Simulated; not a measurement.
# BrICa2, PBE: a self-consistent calculation at fixed positions

Program: an electronic-structure code (development build), plane waves with its own PAW datasets. The cell is a known structure type with other elements put in, then strained and with its atoms displaced. It was generated, and needn't be a real material.

## Input

Lengths are in Å, energies in eV and positions fractional. Keys for the starting density, mixing and convergence are left out.

```yaml
crystal:
  lattice:
    - [2.339214, 3.86063, 0.115468]
    - [-2.367524, 3.876974, 0.108849]
    - [-2.346902, 1.516613, 7.59829]
  atoms:
    - { symbol: Br, position: [0.506512, 0.03117, 0.487325] }
    - { symbol: I, position: [0.969396, 0.026036, 0.015574] }
    - { symbol: Ca, position: [0.265427, 0.560116, 0.685011] }
    - { symbol: Ca, position: [0.765257, 0.47239, 0.280929] }
kpoints:
  mp_grid: { grid: [5, 5, 3], shift: [0.0, 0.0, 0.0] }
magnetization:
  spin_polarized: false
scf:
  occupations: { method: fermi_dirac }
  lower_state_search: "off"
hamiltonian:
  pseudopotentials: { kind: paw }
  xc: pbe
basis:
  ecutwfc: 420
```

## Result

- Free energy: -13933.8976 eV per cell, -3483.4744 eV per atom (its zero depends on the PAW datasets)
- Energy extrapolated to zero smearing: -13933.8445 eV per cell
- Valence electrons: 44
- k-points at the start of the run: 38
- Spin: not polarised

Electrons near each atom are the smooth valence density's integral over a sphere (radii in Å: Br 1.40, I 1.40, Ca 1.40). The spheres may overlap, only waves up to 11 Å⁻¹ are summed, and the values aren't ionic charges.

| Atom | Electrons |
|---|---|
| Br 1 | 6.13 |
| I 2 | 15.11 |
| Ca 3 | 8.40 |
| Ca 4 | 8.43 |

Long-wave Fourier components of the smooth valence density, as its integral over the cell times exp(-iG·r), in electrons:

| h k l | d, Å | Re | Im |
|---|---|---|---|
| 0 0 1 | 7.555 | 4.03 | -2.57 |
| 0 1 1 | 3.989 | 8.25 | -2.69 |
| 1 0 0 | 3.968 | 8.04 | 2.60 |
| 0 0 2 | 3.777 | 5.18 | -4.06 |
| 1 1 0 | 3.773 | 11.8 | 0.51 |
| 0 1 0 | 3.767 | 3.14 | -1.48 |
| 1 0 -1 | 3.739 | 3.12 | 5.48 |
| 1 1 1 | 3.724 | 2.75 | -0.21 |
| 0 1 2 | 3.329 | 25.0 | -2.68 |
| 1 0 1 | 3.323 | 25.8 | 1.29 |
| 1 1 -1 | 3.110 | 22.3 | -2.51 |
| 1 1 2 | 3.028 | 10.7 | -1.40 |
| 0 1 -1 | 2.973 | 13.2 | -1.14 |
| 1 0 -2 | 2.954 | 12.5 | 2.42 |

This state isn't known to be the ground state.
